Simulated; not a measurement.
# Ru4O8, RPBE: a self-consistent calculation at fixed positions

Program: an electronic-structure code (development build), plane waves with its own PAW datasets. The cell matches entry 1540048 of the Crystallography Open Database, at 0.978 times its volume per atom.

## Input

Lengths are in Å, energies in eV and positions fractional. Keys for the starting density, mixing and convergence are left out.

```yaml
crystal:
  lattice:
    - [4.822555, 0.0, 0.0]
    - [0.0, 4.822555, 0.0]
    - [0.0, 0.0, 4.822555]
  atoms:
    - { symbol: Ru, position: [0.0, 0.0, 0.0] }
    - { symbol: Ru, position: [0.5, 0.0, 0.5] }
    - { symbol: Ru, position: [0.5, 0.5, 0.0] }
    - { symbol: Ru, position: [0.0, 0.5, 0.5] }
    - { symbol: O, position: [0.35115, 0.35115, 0.35115] }
    - { symbol: O, position: [0.14885, 0.64885, 0.85115] }
    - { symbol: O, position: [0.85115, 0.14885, 0.64885] }
    - { symbol: O, position: [0.64885, 0.85115, 0.14885] }
    - { symbol: O, position: [0.64885, 0.64885, 0.64885] }
    - { symbol: O, position: [0.85115, 0.35115, 0.14885] }
    - { symbol: O, position: [0.14885, 0.85115, 0.35115] }
    - { symbol: O, position: [0.35115, 0.14885, 0.85115] }
kpoints:
  mp_grid: { grid: [4, 4, 4], shift: [0.0, 0.0, 0.0] }
magnetization:
  spin_polarized: false
scf:
  occupations: { method: methfessel_paxton, width: 0.0288 }
  lower_state_search: "off"
hamiltonian:
  pseudopotentials: { kind: paw }
  xc: rpbe
basis:
  ecutwfc: 420
```

## Result

- Free energy: -28088.2000 eV per cell, -2340.6833 eV per atom (its zero depends on the PAW datasets)
- Energy extrapolated to zero smearing: -28088.1999 eV per cell
- Valence electrons: 112
- k-points at the start of the run: 11
- Spin: not polarised

Electrons near each atom are the smooth valence density's integral over a sphere (radii in Å: Ru 1.40, O 0.95). The spheres may overlap, only waves up to 11 Å⁻¹ are summed, and the values aren't ionic charges.

| Atom | Electrons |
|---|---|
| Ru 1 | 15.86 |
| Ru 2 | 15.86 |
| Ru 3 | 15.86 |
| Ru 4 | 15.86 |
| O 5 | 5.75 |
| O 6 | 5.75 |
| O 7 | 5.75 |
| O 8 | 5.75 |
| O 9 | 5.75 |
| O 10 | 5.75 |
| O 11 | 5.75 |
| O 12 | 5.75 |

Long-wave Fourier components of the smooth valence density, as its integral over the cell times exp(-iG·r), in electrons:

| h k l | d, Å | Re | Im |
|---|---|---|---|
| 1 1 1 | 2.784 | 28.4 | 0.00 |
| 1 1 -1 | 2.784 | 28.4 | 0.00 |
| 1 -1 1 | 2.784 | 28.4 | 0.00 |
| 1 -1 -1 | 2.784 | 28.4 | 0.00 |
| 0 0 2 | 2.411 | 21.5 | 0.00 |
| 0 2 0 | 2.411 | 21.5 | 0.00 |
| 2 0 0 | 2.411 | 21.5 | 0.00 |
| 0 2 1 | 2.157 | 20.1 | 0.00 |
| 0 2 -1 | 2.157 | -20.1 | 0.00 |
| 1 0 2 | 2.157 | 20.1 | 0.00 |
| 1 0 -2 | 2.157 | -20.1 | 0.00 |
| 2 1 0 | 2.157 | 20.1 | 0.00 |
| 2 -1 0 | 2.157 | -20.1 | 0.00 |
| 1 1 2 | 1.969 | -10.8 | 0.00 |

This state isn't known to be the ground state.
